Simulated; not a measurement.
# Rh2Pb4, r2SCAN: a self-consistent calculation at fixed positions

Program: an electronic-structure code (development build), plane waves with its own PAW datasets. The cell is strained, with displaced atoms. It was generated, and needn't be a real material.

## Input

Lengths are in Å, energies in eV and positions fractional. Keys for the starting density, mixing and convergence are left out.

```yaml
crystal:
  lattice:
    - [-3.200945, 3.358491, 2.880818]
    - [3.259965, -3.360086, 2.949697]
    - [3.214368, 3.373508, -2.88263]
  atoms:
    - { symbol: Rh, position: [0.255597, 0.251404, 0.994064] }
    - { symbol: Rh, position: [0.742113, 0.748617, 0.008169] }
    - { symbol: Pb, position: [0.691611, 0.165422, 0.831999] }
    - { symbol: Pb, position: [0.151637, 0.334252, 0.490587] }
    - { symbol: Pb, position: [0.333606, 0.847974, 0.176873] }
    - { symbol: Pb, position: [0.846291, 0.658295, 0.481079] }
kpoints:
  mp_grid: { grid: [4, 4, 4], shift: [0.0, 0.5, 0.0] }
magnetization:
  spin_polarized: false
scf:
  occupations: { method: fermi_dirac, width: 0.017 }
  lower_state_search: "off"
hamiltonian:
  pseudopotentials: { kind: paw }
  xc: r2scan
basis:
  ecutwfc: 500
```

## Result

- Free energy: -60514.3058 eV per cell, -10085.7176 eV per atom (its zero depends on the PAW datasets)
- Energy extrapolated to zero smearing: -60514.3033 eV per cell
- Valence electrons: 90
- k-points at the start of the run: 32
- Spin: not polarised

Electrons near each atom are the smooth valence density's integral over a sphere (radii in Å: Rh 1.40, Pb 1.40). The spheres may overlap, only waves up to 11 Å⁻¹ are summed, and the values aren't ionic charges.

| Atom | Electrons |
|---|---|
| Rh 1 | 16.30 |
| Rh 2 | 16.31 |
| Pb 3 | 12.13 |
| Pb 4 | 12.13 |
| Pb 5 | 12.12 |
| Pb 6 | 12.13 |

Long-wave Fourier components of the smooth valence density, as the integral over the cell of the density times exp(-iG·r), in electrons:

| h k l | d, Å | Re | Im |
|---|---|---|---|
| 0 0 1 | 4.676 | 16.8 | -2.33 |
| 1 -1 0 | 4.657 | 15.4 | 0.83 |
| 0 1 -1 | 4.408 | -1.25 | -0.53 |
| 1 0 0 | 4.406 | 1.76 | 0.76 |
| 0 1 0 | 4.377 | 0.12 | -0.71 |
| 1 0 -1 | 4.288 | -2.38 | 0.34 |
| 1 -1 1 | 3.366 | 6.90 | 0.12 |
| 1 -1 -1 | 3.237 | 11.2 | 1.03 |
| 1 1 -1 | 2.915 | 7.97 | -2.52 |
| 1 0 1 | 2.671 | -20.2 | 0.72 |
| 1 -2 1 | 2.665 | 17.5 | 0.52 |
| 0 1 -2 | 2.652 | -21.0 | 0.74 |
| 2 -1 0 | 2.644 | 15.3 | -0.63 |
| 0 1 1 | 2.631 | 20.6 | -0.11 |

This state isn't known to be the ground state.
